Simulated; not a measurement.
# Cd2Ni3NTiO3, r2SCAN: a self-consistent calculation at fixed positions

Program: an electronic-structure code (development build), plane waves with its own PAW datasets. The cell is a stack of two films. It was generated, and needn't be a real material.

## Input

Lengths are in Å, energies in eV and positions fractional. Keys for the starting density, mixing and convergence are left out.

```yaml
crystal:
  lattice:
    - [3.801425, -0.092097, -0.015312]
    - [0.092097, -3.784913, 0.057399]
    - [-0.033334, -0.124959, 8.245676]
  atoms:
    - { symbol: Cd, position: [0.681135, 0.306933, 0.108491] }
    - { symbol: Ni, position: [0.194404, 0.845464, 0.120336] }
    - { symbol: Ni, position: [0.225557, 0.29531, 0.358682] }
    - { symbol: Ni, position: [0.720095, 0.862161, 0.365977] }
    - { symbol: "N", position: [0.176398, 0.808788, 0.34171] }
    - { symbol: Cd, position: [0.521712, 0.620475, 0.643797] }
    - { symbol: Ti, position: [0.060236, 0.049419, 0.865983] }
    - { symbol: O, position: [0.553829, 0.592549, 0.862678] }
    - { symbol: O, position: [0.532617, 0.11726, 0.638773] }
    - { symbol: O, position: [0.053899, 0.569316, 0.639457] }
kpoints:
  mp_grid: { grid: [5, 5, 3], shift: [0.5, 0.0, 0.0] }
magnetization:
  spin_polarized: false
scf:
  occupations: { method: fermi_dirac }
  lower_state_search: "off"
hamiltonian:
  pseudopotentials: { kind: paw }
  xc: r2scan
basis:
  ecutwfc: 500
```

## Result

- Free energy: -38657.4749 eV per cell, -3865.7475 eV per atom (its zero depends on the PAW datasets)
- Energy extrapolated to zero smearing: -38657.3505 eV per cell
- Valence electrons: 129
- k-points at the start of the run: 38
- Spin: not polarised

Electrons near each atom are the smooth valence density's integral over a sphere (radii in Å: Cd 1.40, Ni 1.38, N 1.02, Ti 1.40, O 0.95). The spheres may overlap, only waves up to 11 Å⁻¹ are summed, and the values aren't ionic charges.

| Atom | Electrons |
|---|---|
| Cd 1 | 18.96 |
| Ni 2 | 18.15 |
| Ni 3 | 17.98 |
| Ni 4 | 18.12 |
| N 5 | 5.11 |
| Cd 6 | 20.57 |
| Ti 7 | 10.52 |
| O 8 | 5.72 |
| O 9 | 5.76 |
| O 10 | 5.76 |

Long-wave Fourier components of the smooth valence density, as its integral over the cell times exp(-iG·r), in electrons:

| h k l | d, Å | Re | Im |
|---|---|---|---|
| 0 0 1 | 8.243 | -5.80 | -17.7 |
| 0 0 2 | 4.121 | -9.55 | -8.94 |
| 1 0 0 | 3.798 | -12.3 | -3.67 |
| 0 1 0 | 3.780 | 1.94 | 8.02 |
| 0 1 1 | 3.477 | -0.22 | -21.5 |
| 1 0 -1 | 3.462 | 13.7 | 10.0 |
| 1 0 1 | 3.437 | 5.07 | -10.0 |
| 0 1 -1 | 3.397 | 14.3 | 6.08 |
| 0 1 2 | 2.829 | 7.02 | 12.0 |
| 1 0 -2 | 2.806 | -2.32 | -12.5 |
| 1 0 2 | 2.780 | 5.06 | 19.7 |
| 0 0 3 | 2.748 | 21.1 | -19.7 |
| 1 1 0 | 2.747 | 14.2 | -4.95 |
| 0 1 -2 | 2.744 | -4.80 | -18.5 |

This state isn't known to be the ground state.
